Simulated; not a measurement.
# Li4Y4Ge8, a composed functional: a self-consistent calculation at fixed positions

Program: an electronic-structure code (development build), plane waves with its own PAW datasets. The cell is a known structure type with other elements put in, at an estimated volume. It was generated, and needn't be a real material.

## Input

Lengths are in Å, energies in eV and positions fractional. Keys for the starting density, mixing and convergence are left out.

```yaml
crystal:
  lattice:
    - [6.690314, 0.0, 0.0]
    - [0.0, 6.761371, 0.0]
    - [-3.270481, 0.0, 5.948979]
  atoms:
    - { symbol: Li, position: [0.25, 0.625, 0.0] }
    - { symbol: Li, position: [0.75, 0.125, 0.5] }
    - { symbol: Li, position: [0.75, 0.375, 0.0] }
    - { symbol: Li, position: [0.25, 0.875, 0.5] }
    - { symbol: "Y", position: [0.25, 0.125, 0.0] }
    - { symbol: "Y", position: [0.75, 0.625, 0.5] }
    - { symbol: "Y", position: [0.75, 0.875, 0.0] }
    - { symbol: "Y", position: [0.25, 0.375, 0.5] }
    - { symbol: Ge, position: [0.0, 0.15, 0.2] }
    - { symbol: Ge, position: [0.0, 0.65, 0.3] }
    - { symbol: Ge, position: [0.0, 0.85, 0.8] }
    - { symbol: Ge, position: [0.0, 0.35, 0.7] }
    - { symbol: Ge, position: [0.45, 0.1, 0.75] }
    - { symbol: Ge, position: [0.55, 0.6, 0.75] }
    - { symbol: Ge, position: [0.55, 0.9, 0.25] }
    - { symbol: Ge, position: [0.45, 0.4, 0.25] }
kpoints:
  mp_grid: { grid: [3, 3, 3], shift: [0.5, 0.5, 0.0] }
magnetization:
  spin_polarized: false
scf:
  occupations: { method: fermi_dirac }
  lower_state_search: "off"
hamiltonian:
  pseudopotentials: { kind: paw }
  xc: { exchange: { rpw86: 0.29, pbe: 0.71 }, correlation: pbe }
basis:
  ecutwfc: 420
```

## Result

- Free energy: -50680.7848 eV per cell, -3167.5490 eV per atom (its zero depends on the PAW datasets)
- Energy extrapolated to zero smearing: -50680.6632 eV per cell
- Valence electrons: 168
- k-points at the start of the run: 10
- Spin: not polarised

Electrons near each atom are the smooth valence density's integral over a sphere (radii in Å: Li 1.40, Y 1.40, Ge 1.40). The spheres may overlap, only waves up to 11 Å⁻¹ are summed, and the values aren't ionic charges.

| Atom | Electrons |
|---|---|
| Li 1 | 3.28 |
| Li 2 | 3.28 |
| Li 3 | 3.28 |
| Li 4 | 3.28 |
| Y 5 | 9.76 |
| Y 6 | 9.76 |
| Y 7 | 9.76 |
| Y 8 | 9.76 |
| Ge 9 | 13.27 |
| Ge 10 | 13.27 |
| Ge 11 | 13.27 |
| Ge 12 | 13.27 |
| Ge 13 | 13.25 |
| Ge 14 | 13.25 |
| Ge 15 | 13.25 |
| Ge 16 | 13.25 |

Long-wave Fourier components of the smooth valence density, as its integral over the cell times exp(-iG·r), in electrons:

| h k l | d, Å | Re | Im |
|---|---|---|---|
| 1 0 0 | 5.863 | 2.45 | 0.00 |
| 0 1 1 | 4.466 | 23.7 | 0.00 |
| 0 1 -1 | 4.466 | 23.7 | 0.00 |
| 1 1 0 | 4.429 | -23.6 | 0.00 |
| 1 -1 0 | 4.429 | 23.6 | 0.00 |
| 1 1 -1 | 4.402 | -3.17 | 0.00 |
| 1 -1 -1 | 4.402 | -3.17 | 0.00 |
| 1 0 -2 | 3.393 | 5.90 | 0.00 |
| 1 1 1 | 3.059 | 17.0 | 0.00 |
| 1 -1 1 | 3.059 | 17.0 | 0.00 |
| 1 1 -2 | 3.033 | 15.7 | 0.00 |
| 1 -1 -2 | 3.033 | -15.7 | 0.00 |
| 2 1 -1 | 2.998 | 15.7 | 0.00 |
| 2 -1 -1 | 2.998 | 15.7 | 0.00 |

This state isn't known to be the ground state.
